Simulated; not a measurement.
# PdI6, a composed functional: a self-consistent calculation at fixed positions

Program: an electronic-structure code (development build), plane waves with its own PAW datasets. The system is an isolated atom, molecule or cluster in a periodic box.

## Input

Lengths are in Å, energies in eV and positions fractional. Keys for the starting density, mixing and convergence are left out.

```yaml
crystal:
  lattice:
    - [15.201587, 0.0, 0.0]
    - [0.0, 15.201587, 0.0]
    - [0.0, 0.0, 15.201587]
  atoms:
    - { symbol: Pd, position: [0.5, 0.5, 0.5], spin: 1 }
    - { symbol: I, position: [0.671284418, 0.5, 0.5] }
    - { symbol: I, position: [0.5, 0.671284418, 0.5] }
    - { symbol: I, position: [0.328715582, 0.5, 0.5] }
    - { symbol: I, position: [0.5, 0.328715582, 0.5] }
    - { symbol: I, position: [0.5, 0.5, 0.671284418] }
    - { symbol: I, position: [0.5, 0.5, 0.328715582] }
kpoints:
  mp_grid: { grid: [1, 1, 1], shift: [0.0, 0.0, 0.0] }
magnetization:
  spin_polarized: true
scf:
  occupations: { method: fermi_dirac, width: 0.011 }
hamiltonian:
  pseudopotentials: { kind: paw }
  xc: { exchange: { rpbe: 0.34, b88: 0.66 }, correlation: lda }
basis:
  ecutwfc: 420
```

## Result

- Free energy: -52586.7886 eV per cell, -7512.3984 eV per atom (its zero depends on the PAW datasets)
- Energy extrapolated to zero smearing: -52586.7781 eV per cell
- Valence electrons: 120
- k-points at the start of the run: 1
- Spin: collinear
- Total spin moment of the cell: about 2.0 μB

Electrons near each atom are the smooth valence density's integral over a sphere (radii in Å: Pd 1.40, I 1.40). The spheres may overlap, only waves up to 11 Å⁻¹ are summed, and the values aren't ionic charges. The spin moments are the program's own, from other spheres that don't overlap.

| Atom | Electrons | Spin moment, μB |
|---|---|---|
| Pd 1 | 17.51 | -0.02 |
| I 2 | 15.03 | 0.18 |
| I 3 | 15.03 | 0.18 |
| I 4 | 15.03 | 0.18 |
| I 5 | 15.03 | 0.18 |
| I 6 | 15.03 | 0.18 |
| I 7 | 15.03 | 0.18 |

Long-wave Fourier components of the smooth valence density, as its integral over the cell times exp(-iG·r), in electrons:

| h k l | d, Å | Re | Im |
|---|---|---|---|
| 0 0 1 | 15.202 | -99.7 | 0.00 |
| 0 1 0 | 15.202 | -99.7 | 0.00 |
| 1 0 0 | 15.202 | -99.7 | 0.00 |
| 0 1 1 | 10.749 | 80.4 | 0.00 |
| 0 1 -1 | 10.749 | 80.4 | 0.00 |
| 1 0 1 | 10.749 | 80.4 | 0.00 |
| 1 0 -1 | 10.749 | 80.4 | 0.00 |
| 1 1 0 | 10.749 | 80.4 | 0.00 |
| 1 -1 0 | 10.749 | 80.4 | 0.00 |
| 1 1 1 | 8.777 | -62.0 | 0.00 |
| 1 1 -1 | 8.777 | -62.0 | 0.00 |
| 1 -1 1 | 8.777 | -62.0 | 0.00 |
| 1 -1 -1 | 8.777 | -62.0 | 0.00 |
| 0 0 2 | 7.601 | 61.3 | 0.00 |

This state isn't known to be the ground state.
